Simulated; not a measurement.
# PtCoF6Cl, a composed functional: a self-consistent calculation at fixed positions

Program: an electronic-structure code (development build), plane waves with its own PAW datasets. The cell is a crystal's, with a point defect. It was generated, and needn't be a real material.

## Input

Lengths are in Å, energies in eV and positions fractional. Keys for the starting density, mixing and convergence are left out.

```yaml
crystal:
  lattice:
    - [5.423466, 0.119274, -0.030706]
    - [-2.608439, 4.668699, -0.025753]
    - [-0.097133, -3.19592, 4.901821]
  atoms:
    - { symbol: Pt, position: [0.006992, 0.006587, 0.012328] }
    - { symbol: Co, position: [0.486424, 0.999424, 0.495218] }
    - { symbol: F, position: [0.210835, 0.882195, 0.761957] }
    - { symbol: F, position: [0.874626, 0.119533, 0.749647] }
    - { symbol: F, position: [0.626939, 0.491097, 0.731594] }
    - { symbol: F, position: [0.76962, 0.157293, 0.258357] }
    - { symbol: F, position: [0.123081, 0.893078, 0.261498] }
    - { symbol: F, position: [0.368693, 0.504145, 0.263711] }
    - { symbol: Cl, position: [0.35168, 0.590322, 0.945243] }
kpoints:
  mp_grid: { grid: [4, 5, 4], shift: [0.5, 0.5, 0.0] }
magnetization:
  spin_polarized: false
scf:
  occupations: { method: cold, width: 0.2335 }
  lower_state_search: "off"
hamiltonian:
  pseudopotentials: { kind: paw }
  xc: { exchange: r2scan, correlation: pbe }
basis:
  ecutwfc: 500
```

## Result

- Free energy: -23597.6057 eV per cell, -2621.9562 eV per atom (its zero depends on the PAW datasets)
- Energy extrapolated to zero smearing: -23597.6234 eV per cell
- Valence electrons: 84
- k-points at the start of the run: 40
- Spin: not polarised

Electrons near each atom are the smooth valence density's integral over a sphere (radii in Å: Pt 1.40, Co 1.39, F 0.96, Cl 1.28). The spheres may overlap, only waves up to 11 Å⁻¹ are summed, and the values aren't ionic charges.

| Atom | Electrons |
|---|---|
| Pt 1 | 16.86 |
| Co 2 | 16.07 |
| F 3 | 6.73 |
| F 4 | 6.66 |
| F 5 | 6.67 |
| F 6 | 6.68 |
| F 7 | 6.72 |
| F 8 | 6.70 |
| Cl 9 | 6.14 |

Long-wave Fourier components of the smooth valence density, as its integral over the cell times exp(-iG·r), in electrons:

| h k l | d, Å | Re | Im |
|---|---|---|---|
| 0 0 1 | 4.874 | 2.97 | 0.19 |
| 1 0 0 | 4.529 | -0.89 | -5.81 |
| 0 1 -1 | 4.518 | -1.77 | 4.35 |
| 1 -1 0 | 4.402 | 1.22 | 2.38 |
| 1 0 -1 | 4.042 | 28.8 | -2.64 |
| 0 1 0 | 3.937 | 27.6 | 0.43 |
| 1 -1 1 | 3.901 | 30.5 | 5.99 |
| 0 1 -2 | 2.916 | 17.6 | 3.25 |
| 1 0 1 | 2.881 | 17.1 | -2.89 |
| 1 -1 -1 | 2.866 | 17.3 | 3.25 |
| 1 1 -1 | 2.776 | 12.2 | 0.59 |
| 2 -1 0 | 2.710 | 9.06 | -3.01 |
| 1 -2 1 | 2.673 | 8.15 | -1.24 |
| 1 0 -2 | 2.517 | -9.25 | -0.95 |

This state isn't known to be the ground state.
